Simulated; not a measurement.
# GdPd2Al3, PBE: a self-consistent calculation at fixed positions

Program: an electronic-structure code (development build), plane waves with its own PAW datasets. The cell is strained, with displaced atoms. It was generated, and needn't be a real material.

## Input

Lengths are in Å, energies in eV and positions fractional. Keys for the starting density, mixing and convergence are left out.

```yaml
crystal:
  lattice:
    - [5.467511, -0.036101, 0.019838]
    - [-2.76502, 4.760839, 0.052666]
    - [0.01543, 0.056207, 4.31196]
  atoms:
    - { symbol: Gd, position: [0.009038, 0.015027, 0.98926] }
    - { symbol: Pd, position: [0.320949, 0.666612, 0.011257] }
    - { symbol: Pd, position: [0.679211, 0.3369, 0.007516] }
    - { symbol: Al, position: [0.525698, 0.023017, 0.480935] }
    - { symbol: Al, position: [0.487031, 0.492444, 0.474702] }
    - { symbol: Al, position: [0.012288, 0.524475, 0.516938] }
kpoints:
  mp_grid: { grid: [4, 4, 4], shift: [0.5, 0.0, 0.0] }
magnetization:
  spin_polarized: true
scf:
  occupations: { method: fermi_dirac }
hamiltonian:
  pseudopotentials: { kind: paw }
  xc: pbe
basis:
  ecutwfc: 420
```

## Result

- Free energy: -24895.3010 eV per cell, -4149.2168 eV per atom (its zero depends on the PAW datasets)
- Energy extrapolated to zero smearing: -24895.2488 eV per cell
- Valence electrons: 63
- k-points at the start of the run: 32
- Spin: collinear
- Total spin moment of the cell: about 7.1 μB

Electrons near each atom are the smooth valence density's integral over a sphere (radii in Å: Gd 1.40, Pd 1.40, Al 1.40). The spheres may overlap, only waves up to 11 Å⁻¹ are summed, and the values aren't ionic charges. The spin moments are the program's own, from other spheres that don't overlap.

| Atom | Electrons | Spin moment, μB |
|---|---|---|
| Gd 1 | 15.62 | 6.98 |
| Pd 2 | 17.40 | -0.01 |
| Pd 3 | 17.42 | -0.01 |
| Al 4 | 2.22 | 0.00 |
| Al 5 | 2.18 | 0.00 |
| Al 6 | 2.25 | -0.01 |

Long-wave Fourier components of the smooth valence density, as its integral over the cell times exp(-iG·r), in electrons:

| h k l | d, Å | Re | Im |
|---|---|---|---|
| 1 -1 0 | 4.764 | -4.37 | 0.31 |
| 0 1 0 | 4.741 | -3.01 | -1.22 |
| 1 0 0 | 4.709 | -0.56 | -0.79 |
| 0 0 1 | 4.311 | 38.1 | -1.06 |
| 0 1 1 | 3.232 | -0.63 | 0.56 |
| 1 0 1 | 3.211 | 0.79 | 1.04 |
| 1 -1 -1 | 3.207 | -2.26 | -1.19 |
| 1 -1 1 | 3.186 | -1.84 | 1.73 |
| 1 0 -1 | 3.149 | 1.14 | -2.20 |
| 0 1 -1 | 3.149 | -1.28 | -2.28 |
| 1 -2 0 | 2.752 | 30.7 | 1.73 |
| 2 -1 0 | 2.733 | 30.4 | -0.05 |
| 1 1 0 | 2.721 | 30.4 | -1.45 |
| 2 -2 0 | 2.382 | 1.26 | 0.48 |

This state isn't known to be the ground state.
